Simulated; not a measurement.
# ThSb, PBE0: a self-consistent calculation at fixed positions

Program: an electronic-structure code (development build), plane waves with its own PAW datasets. The cell is a known structure type with other elements put in, then strained and with its atoms displaced. It was generated, and needn't be a real material.

## Input

Lengths are in Å, energies in eV and positions fractional. Keys for the starting density, mixing and convergence are left out.

```yaml
crystal:
  lattice:
    - [-0.044964, 3.194248, 3.155938]
    - [3.159433, 0.068606, 3.042368]
    - [3.272996, 3.194242, -0.044957]
  atoms:
    - { symbol: Th, position: [0.018138, 0.991833, 0.945852] }
    - { symbol: Sb, position: [0.477735, 0.523309, 0.488831] }
kpoints:
  mp_grid: { grid: [3, 3, 3], shift: [0, 0, 0] }
magnetization:
  spin_polarized: false
scf:
  occupations: { method: fermi_dirac }
hamiltonian:
  pseudopotentials: { kind: paw }
  xc: pbe0
basis:
  ecutwfc: 420
```

## Result

The hybrid ran on the mesh above. Its free energy and density were then corrected to a 5×5×5 mesh, by adding the change that a PBE run showed between the two meshes.

- Free energy: -19722.2873 eV per cell, -9861.1437 eV per atom (its zero depends on the PAW datasets)
- Valence electrons: 27
- k-points at the start of the run: 14
- Spin: not polarised

Electrons near each atom are the smooth valence density's integral over a sphere (radii in Å: Th 1.40, Sb 1.40). The spheres may overlap, only waves up to 11 Å⁻¹ are summed, and the values aren't ionic charges.

| Atom | Electrons |
|---|---|
| Th 1 | 8.44 |
| Sb 2 | 13.38 |

Long-wave Fourier components of the smooth valence density, as its integral over the cell times exp(-iG·r), in electrons:

| h k l | d, Å | Re | Im |
|---|---|---|---|
| 1 0 0 | 3.724 | -5.02 | -2.10 |
| 0 0 1 | 3.721 | -5.38 | 1.07 |
| 1 1 1 | 3.654 | -5.30 | 0.79 |
| 0 1 0 | 3.549 | -4.99 | 1.75 |
| 0 1 1 | 3.235 | 13.4 | 0.93 |
| 1 0 1 | 3.159 | 13.1 | 2.85 |
| 1 1 0 | 3.118 | 13.1 | -0.31 |
| 1 0 -1 | 2.304 | 8.51 | -0.32 |
| 1 1 2 | 2.286 | 8.21 | 1.94 |
| 2 1 1 | 2.245 | 8.18 | 1.62 |
| 1 -1 0 | 2.235 | 8.03 | 1.61 |
| 0 1 -1 | 2.194 | 7.86 | -1.84 |
| 1 2 1 | 2.191 | 7.94 | -0.04 |
| 0 1 2 | 1.976 | -4.92 | 0.70 |

This state isn't known to be the ground state.
